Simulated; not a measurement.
# H3CaNiSrTiO3, r2SCAN +U: a self-consistent calculation at fixed positions

Program: an electronic-structure code (development build), plane waves with its own PAW datasets. The cell is a stack of two films. It was generated, and needn't be a real material.

## Input

Lengths are in Å, energies in eV and positions fractional. Keys for the starting density, mixing and convergence are left out.

```yaml
crystal:
  lattice:
    - [3.725169, 0.009568, -0.028257]
    - [-0.009568, -3.709463, -0.006217]
    - [-0.060235, 0.013253, 8.007933]
  atoms:
    - { symbol: H, position: [0.619344, 0.086311, 0.086269] }
    - { symbol: H, position: [0.148341, 0.105326, 0.309412] }
    - { symbol: H, position: [0.168669, 0.601645, 0.103867] }
    - { symbol: Ca, position: [0.644443, 0.589045, 0.307069] }
    - { symbol: Ni, position: [0.170327, 0.087374, 0.09484], spin: 2.0 }
    - { symbol: Sr, position: [0.34805, 0.529119, 0.868001] }
    - { symbol: Ti, position: [0.86442, 0.02539, 0.594727], spin: 1.0 }
    - { symbol: O, position: [0.889225, 0.507308, 0.592298] }
    - { symbol: O, position: [0.397216, 0.036667, 0.604342] }
    - { symbol: O, position: [0.864814, 0.004841, 0.861213] }
kpoints:
  mp_grid: { grid: [5, 5, 3], shift: [0.0, 0.5, 0.0] }
magnetization:
  spin_polarized: true
scf:
  occupations: { method: fermi_dirac }
hamiltonian:
  pseudopotentials: { kind: paw }
  xc: r2scan
  hubbard:
    projectors: all-electron-ortho-atomic
    sites:
      - { species: Ni, l: d, u_eff: 1.57 }
      - { species: Ti, l: d, u_eff: 2.41 }
basis:
  ecutwfc: 500
```

## Result

- Free energy: -15484.3311 eV per cell, -1548.4331 eV per atom (its zero depends on the PAW datasets)
- Energy extrapolated to zero smearing: -15484.3031 eV per cell
- Valence electrons: 71
- k-points at the start of the run: 38
- Spin: collinear
- Total spin moment of the cell: about 0.5 μB

Electrons near each atom are the smooth valence density's integral over a sphere (radii in Å: H 0.66, Ca 1.40, Ni 1.38, Sr 1.40, Ti 1.40, O 0.95). The spheres may overlap, only waves up to 11 Å⁻¹ are summed, and the values aren't ionic charges. The spin moments are the program's own, from other spheres that don't overlap.

| Atom | Electrons | Spin moment, μB |
|---|---|---|
| H 1 | 0.65 | 0.01 |
| H 2 | 0.65 | 0.00 |
| H 3 | 0.70 | 0.00 |
| Ca 4 | 8.44 | 0.01 |
| Ni 5 | 17.88 | 0.34 |
| Sr 6 | 8.22 | 0.00 |
| Ti 7 | 12.37 | 0.00 |
| O 8 | 5.86 | 0.00 |
| O 9 | 5.84 | 0.00 |
| O 10 | 5.66 | 0.03 |

Long-wave Fourier components of the smooth valence density, as its integral over the cell times exp(-iG·r), in electrons:

| h k l | d, Å | Re | Im |
|---|---|---|---|
| 0 0 1 | 8.007 | 3.53 | 3.78 |
| 0 0 2 | 4.004 | 5.55 | -17.3 |
| 1 0 0 | 3.725 | 8.61 | -3.33 |
| 0 1 0 | 3.709 | 15.2 | -6.09 |
| 1 0 -1 | 3.397 | 8.46 | -19.8 |
| 0 1 -1 | 3.370 | 6.30 | -6.66 |
| 0 1 1 | 3.361 | 4.46 | -3.04 |
| 1 0 1 | 3.358 | -3.79 | -15.7 |
| 1 0 -2 | 2.748 | 14.3 | 5.94 |
| 0 1 -2 | 2.726 | 18.5 | 13.9 |
| 0 1 2 | 2.716 | -1.66 | -23.6 |
| 1 0 2 | 2.707 | -2.34 | -15.5 |
| 0 0 3 | 2.669 | -1.32 | 7.90 |
| 1 -1 0 | 2.635 | 17.1 | -1.67 |

This state isn't known to be the ground state.
